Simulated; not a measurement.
# OsNa, a composed functional: a self-consistent calculation at fixed positions

Program: an electronic-structure code (development build), plane waves with its own PAW datasets. The cell is a known structure type with other elements put in, at an estimated volume. It was generated, and needn't be a real material.

## Input

Lengths are in Å, energies in eV and positions fractional. Keys for the starting density, mixing and convergence are left out.

```yaml
crystal:
  lattice:
    - [0.0, 2.41488631, 2.41488631]
    - [2.41488631, 0.0, 2.41488631]
    - [2.41488631, 2.41488631, 0.0]
  atoms:
    - { symbol: Os, position: [0.0, 0.0, 0.0] }
    - { symbol: Na, position: [0.5, 0.5, 0.5] }
kpoints:
  mp_grid: { grid: [6, 6, 6], shift: [0.0, 0.0, 0.0] }
magnetization:
  spin_polarized: false
scf:
  occupations: { method: cold, width: 0.1177 }
  lower_state_search: "off"
hamiltonian:
  pseudopotentials: { kind: paw }
  xc:
    exchange: { pbe: { weight: 1.0, kappa: 1.237, mu: 0.2279 } }
    correlation: pbesol
basis:
  ecutwfc: 420
```

## Result

- Free energy: -12906.5734 eV per cell, -6453.2867 eV per atom (its zero depends on the PAW datasets)
- Energy extrapolated to zero smearing: -12906.5697 eV per cell
- Valence electrons: 25
- k-points at the start of the run: 16
- Spin: not polarised

Electrons near each atom are the smooth valence density's integral over a sphere (radii in Å: Os 1.40, Na 1.40). The spheres may overlap, only waves up to 11 Å⁻¹ are summed, and the values aren't ionic charges.

| Atom | Electrons |
|---|---|
| Os 1 | 14.70 |
| Na 2 | 9.69 |

Long-wave Fourier components of the smooth valence density, as its integral over the cell times exp(-iG·r), in electrons:

| h k l | d, Å | Re | Im |
|---|---|---|---|
| 0 0 1 | 2.788 | 1.97 | 0.00 |
| 0 1 0 | 2.788 | 1.97 | 0.00 |
| 1 0 0 | 2.788 | 1.97 | 0.00 |
| 1 1 1 | 2.788 | 1.97 | 0.00 |
| 0 1 1 | 2.415 | 13.0 | 0.00 |
| 1 0 1 | 2.415 | 13.0 | 0.00 |
| 1 1 0 | 2.415 | 13.0 | 0.00 |
| 0 1 -1 | 1.708 | 8.33 | 0.00 |
| 1 0 -1 | 1.708 | 8.33 | 0.00 |
| 1 1 2 | 1.708 | 8.33 | 0.00 |
| 1 2 1 | 1.708 | 8.33 | 0.00 |
| 1 -1 0 | 1.708 | 8.33 | 0.00 |
| 2 1 1 | 1.708 | 8.33 | 0.00 |
| 0 1 2 | 1.456 | -1.45 | 0.00 |

This state isn't known to be the ground state.
